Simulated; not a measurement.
# P8Pa6, a composed functional: a self-consistent calculation at fixed positions

Program: an electronic-structure code (development build), plane waves with its own PAW datasets. The cell is strained, with displaced atoms. It was generated, and needn't be a real material. It carries a charge of -1 e.

## Input

Lengths are in Å, energies in eV and positions fractional. Keys for the starting density, mixing and convergence are left out.

```yaml
crystal:
  lattice:
    - [-4.035887, 4.191002, 4.158616]
    - [4.035613, -4.191802, 4.159142]
    - [4.024196, 4.180111, -4.159416]
  atoms:
    - { symbol: P, position: [0.14735, 0.147577, 0.183965] }
    - { symbol: P, position: [0.829644, 0.488781, 0.012705] }
    - { symbol: P, position: [0.531901, 0.011217, 0.344163] }
    - { symbol: P, position: [0.072125, 0.857479, 0.502772] }
    - { symbol: P, position: [0.342603, 0.481586, 0.007102] }
    - { symbol: P, position: [0.691731, 0.672426, 0.695847] }
    - { symbol: P, position: [0.017885, 0.352754, 0.508065] }
    - { symbol: P, position: [0.549311, 0.024963, 0.865656] }
    - { symbol: Pa, position: [0.25047, 0.607565, 0.370242] }
    - { symbol: Pa, position: [0.351741, 0.249031, 0.636706] }
    - { symbol: Pa, position: [0.732628, 0.884577, 0.130493] }
    - { symbol: Pa, position: [0.137944, 0.758759, 0.893165] }
    - { symbol: Pa, position: [0.589125, 0.339098, 0.222744] }
    - { symbol: Pa, position: [0.864376, 0.104489, 0.743679] }
kpoints:
  mp_grid: { grid: [3, 3, 3], shift: [0.0, 0.0, 0.5] }
magnetization:
  spin_polarized: false
scf:
  occupations: { method: gaussian, width: 0.2778 }
  lower_state_search: "off"
hamiltonian:
  pseudopotentials: { kind: paw }
  xc:
    exchange: { pbe: { weight: 1.0, kappa: 1.1, mu: 0.1522 } }
    correlation: lda
total_charge: -1
basis:
  ecutwfc: 420
```

## Result

- Free energy: -87805.7999 eV per cell, -6271.8429 eV per atom (its zero depends on the PAW datasets)
- Energy extrapolated to zero smearing: -87805.4079 eV per cell
- Valence electrons: 119
- k-points at the start of the run: 14
- Spin: not polarised

Electrons near each atom are the smooth valence density's integral over a sphere (radii in Å: P 1.39, Pa 1.40). The spheres may overlap, only waves up to 11 Å⁻¹ are summed, and the values aren't ionic charges.

| Atom | Electrons |
|---|---|
| P 1 | 4.95 |
| P 2 | 4.77 |
| P 3 | 5.01 |
| P 4 | 4.99 |
| P 5 | 5.02 |
| P 6 | 4.82 |
| P 7 | 4.90 |
| P 8 | 5.07 |
| Pa 9 | 9.90 |
| Pa 10 | 10.01 |
| Pa 11 | 9.97 |
| Pa 12 | 9.82 |
| Pa 13 | 9.93 |
| Pa 14 | 9.87 |

Long-wave Fourier components of the smooth valence density, as the integral over the cell of the density times exp(-iG·r), in electrons:

| h k l | d, Å | Re | Im |
|---|---|---|---|
| 0 1 -1 | 5.901 | 1.03 | 0.15 |
| 1 0 0 | 5.900 | -1.96 | -2.32 |
| 1 -1 0 | 5.814 | 0.22 | 2.88 |
| 0 0 1 | 5.798 | 3.20 | -1.08 |
| 1 0 -1 | 5.788 | -2.17 | 1.39 |
| 0 1 0 | 5.788 | 3.44 | -3.06 |
| 1 -1 1 | 4.186 | -0.24 | 0.06 |
| 1 1 -1 | 4.159 | -0.63 | 1.85 |
| 1 -1 -1 | 4.030 | -1.56 | -4.22 |
| 1 -2 1 | 3.395 | -5.63 | -10.9 |
| 2 -1 0 | 3.395 | -7.49 | 8.31 |
| 0 1 -2 | 3.389 | 5.38 | 12.1 |
| 1 0 1 | 3.388 | 0.76 | 15.1 |
| 0 2 -1 | 3.383 | -5.83 | 11.9 |

This state isn't known to be the ground state.
